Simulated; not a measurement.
# Os2P4, PBE: a self-consistent calculation at fixed positions

Program: an electronic-structure code (development build), plane waves with its own PAW datasets. The cell is strained, with displaced atoms. It was generated, and needn't be a real material.

## Input

Lengths are in Å, energies in eV and positions fractional. Keys for the starting density, mixing and convergence are left out.

```yaml
crystal:
  lattice:
    - [5.217613, 0.17648, -0.100794]
    - [0.20388, 5.78939, 0.028047]
    - [-0.057572, 0.013867, 2.972368]
  atoms:
    - { symbol: Os, position: [0.006461, 0.99373, 0.985205] }
    - { symbol: Os, position: [0.5139, 0.496287, 0.501848] }
    - { symbol: P, position: [0.162014, 0.375201, 0.999287] }
    - { symbol: P, position: [0.825967, 0.627998, 0.004464] }
    - { symbol: P, position: [0.66911, 0.13156, 0.497336] }
    - { symbol: P, position: [0.344106, 0.874373, 0.512213] }
kpoints:
  mp_grid: { grid: [4, 3, 6], shift: [0.0, 0.0, 0.5] }
magnetization:
  spin_polarized: false
scf:
  occupations: { method: fermi_dirac }
  lower_state_search: "off"
hamiltonian:
  pseudopotentials: { kind: paw }
  xc: pbe
basis:
  ecutwfc: 420
```

## Result

- Free energy: -25794.4303 eV per cell, -4299.0717 eV per atom (its zero depends on the PAW datasets)
- Energy extrapolated to zero smearing: -25794.4270 eV per cell
- Valence electrons: 52
- k-points at the start of the run: 36
- Spin: not polarised

Electrons near each atom are the smooth valence density's integral over a sphere (radii in Å: Os 1.40, P 1.39). The spheres may overlap, only waves up to 11 Å⁻¹ are summed, and the values aren't ionic charges.

| Atom | Electrons |
|---|---|
| Os 1 | 15.27 |
| Os 2 | 15.36 |
| P 3 | 4.83 |
| P 4 | 5.07 |
| P 5 | 5.14 |
| P 6 | 5.05 |

Long-wave Fourier components of the smooth valence density, as the integral over the cell of the density times exp(-iG·r), in electrons:

| h k l | d, Å | Re | Im |
|---|---|---|---|
| 0 1 0 | 5.779 | -0.06 | 0.18 |
| 1 0 0 | 5.205 | -0.17 | 0.90 |
| 1 1 0 | 4.008 | 19.0 | -1.00 |
| 1 -1 0 | 3.741 | 18.2 | -1.95 |
| 0 0 1 | 2.971 | -0.07 | 1.03 |
| 0 2 0 | 2.889 | 17.0 | 1.08 |
| 0 1 1 | 2.654 | 12.2 | 1.29 |
| 0 1 -1 | 2.630 | 12.3 | -0.18 |
| 1 0 -1 | 2.625 | 18.1 | -1.62 |
| 1 2 0 | 2.604 | 4.01 | 0.49 |
| 2 0 0 | 2.603 | 12.9 | -1.98 |
| 1 0 1 | 2.538 | 17.4 | -0.41 |
| 1 -2 0 | 2.455 | -3.18 | 0.03 |
| 2 1 0 | 2.437 | -2.31 | 0.94 |

This state isn't known to be the ground state.
